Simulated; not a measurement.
# Tl2Na2, LDA: a self-consistent calculation at fixed positions

Program: an electronic-structure code (development build), plane waves with its own PAW datasets. The cell is strained, with displaced atoms. It was generated, and needn't be a real material.

## Input

Lengths are in Å, energies in eV and positions fractional. Keys for the starting density, mixing and convergence are left out.

```yaml
crystal:
  lattice:
    - [-0.088303, 3.682973, 3.730896]
    - [3.654833, 0.019545, 3.623048]
    - [3.745705, 3.665997, -0.071327]
  atoms:
    - { symbol: Tl, position: [0.533723, 0.436101, 0.494117] }
    - { symbol: Tl, position: [0.755636, 0.804033, 0.680704] }
    - { symbol: Na, position: [0.964718, 0.039249, 0.994479] }
    - { symbol: Na, position: [0.228663, 0.265982, 0.224793] }
kpoints:
  mp_grid: { grid: [4, 4, 4], shift: [0.0, 0.5, 0.0] }
magnetization:
  spin_polarized: false
scf:
  occupations: { method: fermi_dirac }
  lower_state_search: "off"
hamiltonian:
  pseudopotentials: { kind: paw }
  xc: lda
basis:
  ecutwfc: 420
```

## Result

- Free energy: -25226.6064 eV per cell, -6306.6516 eV per atom (its zero depends on the PAW datasets)
- Energy extrapolated to zero smearing: -25226.5792 eV per cell
- Valence electrons: 44
- k-points at the start of the run: 32
- Spin: not polarised

Electrons near each atom are the smooth valence density's integral over a sphere (radii in Å: Tl 1.40, Na 1.40). The spheres may overlap, only waves up to 11 Å⁻¹ are summed, and the values aren't ionic charges.

| Atom | Electrons |
|---|---|
| Tl 1 | 11.39 |
| Tl 2 | 11.39 |
| Na 3 | 8.32 |
| Na 4 | 8.31 |

Long-wave Fourier components of the smooth valence density, as its integral over the cell times exp(-iG·r), in electrons:

| h k l | d, Å | Re | Im |
|---|---|---|---|
| 1 0 0 | 4.361 | -0.55 | 5.63 |
| 0 0 1 | 4.334 | -4.67 | 1.01 |
| 1 1 1 | 4.227 | -2.44 | -3.94 |
| 0 1 0 | 4.197 | 1.02 | -4.11 |
| 0 1 1 | 3.741 | -0.91 | 0.82 |
| 1 1 0 | 3.709 | 0.44 | 4.22 |
| 1 0 1 | 3.665 | 0.60 | -4.90 |
| 1 0 -1 | 2.700 | 23.8 | -3.21 |
| 2 1 1 | 2.620 | 23.6 | 3.66 |
| 1 1 2 | 2.619 | 22.8 | 6.69 |
| 1 -1 0 | 2.616 | 21.9 | 2.68 |
| 0 1 -1 | 2.594 | 21.4 | -5.28 |
| 1 2 1 | 2.573 | 22.2 | 0.88 |
| 1 -1 -1 | 2.282 | 0.45 | 6.42 |

This state isn't known to be the ground state.
